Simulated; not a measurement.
# Ir2Mg2Mn2, r2SCAN: a self-consistent calculation at fixed positions

Program: an electronic-structure code (development build), plane waves with its own PAW datasets. The cell is a known structure type with other elements put in, at an estimated volume. It was generated, and needn't be a real material.

## Input

Lengths are in Å, energies in eV and positions fractional. Keys for the starting density, mixing and convergence are left out.

```yaml
crystal:
  lattice:
    - [3.845226, 0.0, 0.0]
    - [0.0, 3.845226, 0.0]
    - [0.0, 0.0, 6.745966]
  atoms:
    - { symbol: Ir, position: [0.0, 0.5, 0.656] }
    - { symbol: Ir, position: [0.5, 0.0, 0.344] }
    - { symbol: Mg, position: [0.0, 0.5, 0.196] }
    - { symbol: Mg, position: [0.5, 0.0, 0.804] }
    - { symbol: Mn, position: [0.0, 0.0, 0.0] }
    - { symbol: Mn, position: [0.5, 0.5, 0.0] }
kpoints:
  mp_grid: { grid: [5, 5, 3], shift: [0.0, 0.0, 0.0] }
magnetization:
  spin_polarized: false
scf:
  occupations: { method: fermi_dirac }
  lower_state_search: "off"
hamiltonian:
  pseudopotentials: { kind: paw }
  xc: r2scan
basis:
  ecutwfc: 500
```

## Result

- Free energy: -35549.2149 eV per cell, -5924.8692 eV per atom (its zero depends on the PAW datasets)
- Energy extrapolated to zero smearing: -35549.0487 eV per cell
- Valence electrons: 84
- k-points at the start of the run: 12
- Spin: not polarised

Electrons near each atom are the smooth valence density's integral over a sphere (radii in Å: Ir 1.40, Mg 1.40, Mn 1.40). The spheres may overlap, only waves up to 11 Å⁻¹ are summed, and the values aren't ionic charges.

| Atom | Electrons |
|---|---|
| Ir 1 | 15.53 |
| Ir 2 | 15.53 |
| Mg 3 | 9.60 |
| Mg 4 | 9.60 |
| Mn 5 | 14.64 |
| Mn 6 | 14.64 |

Long-wave Fourier components of the smooth valence density, as its integral over the cell times exp(-iG·r), in electrons:

| h k l | d, Å | Re | Im |
|---|---|---|---|
| 0 0 1 | 6.746 | 16.8 | 0.00 |
| 0 0 2 | 3.373 | 2.14 | 0.00 |
| 0 1 1 | 3.341 | 0.00 | -4.18 |
| 0 1 -1 | 3.341 | 0.00 | 4.18 |
| 1 0 1 | 3.341 | 0.00 | 4.18 |
| 1 0 -1 | 3.341 | 0.00 | -4.18 |
| 1 1 0 | 2.719 | -11.9 | 0.00 |
| 1 -1 0 | 2.719 | -11.9 | 0.00 |
| 0 1 2 | 2.536 | 0.00 | 23.4 |
| 0 1 -2 | 2.536 | 0.00 | -23.4 |
| 1 0 2 | 2.536 | 0.00 | -23.4 |
| 1 0 -2 | 2.536 | 0.00 | 23.4 |
| 1 1 1 | 2.522 | 22.9 | 0.00 |
| 1 1 -1 | 2.522 | 22.9 | 0.00 |

This state isn't known to be the ground state.
